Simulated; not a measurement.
# YbP2Ni2, PBE: a self-consistent calculation at fixed positions

Program: an electronic-structure code (development build), plane waves with its own PAW datasets. The cell is strained, with displaced atoms. It was generated, and needn't be a real material.

## Input

Lengths are in Å, energies in eV and positions fractional. Keys for the starting density, mixing and convergence are left out.

```yaml
crystal:
  lattice:
    - [0.095009, 3.922404, -0.031515]
    - [3.686277, 0.095009, 0.126862]
    - [1.736339, 2.047038, -4.684269]
  atoms:
    - { symbol: Yb, position: [0.921266, 0.935415, 0.054725] }
    - { symbol: P, position: [0.367753, 0.347122, 0.273553] }
    - { symbol: P, position: [0.639492, 0.716179, 0.71608] }
    - { symbol: Ni, position: [0.837677, 0.235066, 0.488146] }
    - { symbol: Ni, position: [0.217539, 0.757142, 0.508708] }
kpoints:
  mp_grid: { grid: [5, 5, 4], shift: [0.0, 0.5, 0.5] }
magnetization:
  spin_polarized: false
scf:
  occupations: { method: fermi_dirac }
  lower_state_search: "off"
hamiltonian:
  pseudopotentials: { kind: paw }
  xc: pbe
basis:
  ecutwfc: 420
```

## Result

- Free energy: -26988.2631 eV per cell, -5397.6526 eV per atom (its zero depends on the PAW datasets)
- Energy extrapolated to zero smearing: -26988.1968 eV per cell
- Valence electrons: 70
- k-points at the start of the run: 50
- Spin: not polarised

Electrons near each atom are the smooth valence density's integral over a sphere (radii in Å: Yb 1.40, P 1.39, Ni 1.38). The spheres may overlap, only waves up to 11 Å⁻¹ are summed, and the values aren't ionic charges.

| Atom | Electrons |
|---|---|
| Yb 1 | 22.24 |
| P 2 | 5.60 |
| P 3 | 5.48 |
| Ni 4 | 18.89 |
| Ni 5 | 18.66 |

Long-wave Fourier components of the smooth valence density, as its integral over the cell times exp(-iG·r), in electrons:

| h k l | d, Å | Re | Im |
|---|---|---|---|
| 0 0 1 | 4.723 | -14.0 | -7.17 |
| 1 0 1 | 3.643 | 5.86 | 4.23 |
| 1 0 0 | 3.595 | 23.4 | 6.83 |
| 0 1 0 | 3.507 | 16.6 | 7.52 |
| 0 1 1 | 3.351 | 9.96 | 1.58 |
| 1 1 1 | 2.752 | -9.17 | 11.2 |
| 1 -1 0 | 2.616 | -5.14 | 6.31 |
| 1 0 2 | 2.477 | 22.0 | -3.59 |
| 0 1 -1 | 2.476 | 12.4 | 9.35 |
| 1 0 -1 | 2.432 | 0.92 | 12.4 |
| 1 1 0 | 2.417 | 30.7 | 7.89 |
| 0 0 2 | 2.362 | 32.5 | -8.45 |
| 1 -1 1 | 2.349 | 34.1 | -7.81 |
| 1 1 2 | 2.340 | 36.6 | -0.13 |

This state isn't known to be the ground state.
